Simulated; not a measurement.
# Cu4Cl4O2, a composed functional: a self-consistent calculation at fixed positions

Program: an electronic-structure code (development build), plane waves with its own PAW datasets. The cell is a slab in vacuum. It was generated, and needn't be a real material.

## Input

Lengths are in Å, energies in eV and positions fractional. Keys for the starting density, mixing and convergence are left out.

```yaml
crystal:
  lattice:
    - [6.051551, 0.0, 0.0]
    - [2.310387, -5.762543, 0.0]
    - [0.0, 0.0, 14.213098]
  atoms:
    - { symbol: Cu, position: [0.691661, 0.725759, 0.172136] }
    - { symbol: Cu, position: [0.166059, 0.731396, 0.166078] }
    - { symbol: Cu, position: [0.919577, 0.937871, 0.3541] }
    - { symbol: Cu, position: [0.693693, 0.213444, 0.167549] }
    - { symbol: Cl, position: [0.043264, 0.457138, 0.104586] }
    - { symbol: Cl, position: [0.719087, 0.326164, 0.312821] }
    - { symbol: Cl, position: [0.358098, 0.982658, 0.220344] }
    - { symbol: Cl, position: [0.669166, 0.116002, 0.010539] }
    - { symbol: O, position: [0.894063, 0.897424, 0.213349] }
    - { symbol: O, position: [0.549393, 0.51852, 0.123084] }
kpoints:
  mp_grid: { grid: [3, 3, 1], shift: [0.5, 0.0, 0.0] }
magnetization:
  spin_polarized: false
scf:
  occupations: { method: fermi_dirac }
  lower_state_search: "off"
hamiltonian:
  pseudopotentials: { kind: paw }
  xc: { exchange: { slater: 0.5, pbe: 0.5 }, correlation: pbe }
basis:
  ecutwfc: 420
```

## Result

- Free energy: -31619.0519 eV per cell, -3161.9052 eV per atom (its zero depends on the PAW datasets)
- Energy extrapolated to zero smearing: -31618.9292 eV per cell
- Valence electrons: 116
- k-points at the start of the run: 5
- Spin: not polarised

Electrons near each atom are the smooth valence density's integral over a sphere (radii in Å: Cu 1.40, Cl 1.28, O 0.95). The spheres may overlap, only waves up to 11 Å⁻¹ are summed, and the values aren't ionic charges.

| Atom | Electrons |
|---|---|
| Cu 1 | 18.84 |
| Cu 2 | 18.99 |
| Cu 3 | 18.17 |
| Cu 4 | 18.87 |
| Cl 5 | 6.13 |
| Cl 6 | 6.20 |
| Cl 7 | 6.20 |
| Cl 8 | 6.06 |
| O 9 | 5.69 |
| O 10 | 5.47 |

Long-wave Fourier components of the smooth valence density, as the integral over the cell of the density times exp(-iG·r), in electrons:

| h k l | d, Å | Re | Im |
|---|---|---|---|
| 0 0 1 | 14.213 | 32.7 | -91.2 |
| 0 0 2 | 7.106 | -40.0 | -41.3 |
| 0 1 0 | 5.763 | 16.1 | 18.0 |
| 1 0 0 | 5.617 | 8.59 | 35.6 |
| 0 1 1 | 5.340 | 7.87 | -9.80 |
| 0 1 -1 | 5.340 | -29.6 | 15.2 |
| 1 0 1 | 5.224 | 14.5 | -2.18 |
| 1 0 -1 | 5.224 | -38.4 | 13.6 |
| 1 1 0 | 5.076 | 28.0 | 26.5 |
| 1 1 1 | 4.780 | 16.6 | -20.3 |
| 1 1 -1 | 4.780 | -19.1 | 25.1 |
| 0 0 3 | 4.738 | -36.1 | -3.59 |
| 0 1 2 | 4.476 | 3.65 | 4.79 |
| 0 1 -2 | 4.476 | -19.7 | -34.0 |

This state isn't known to be the ground state.
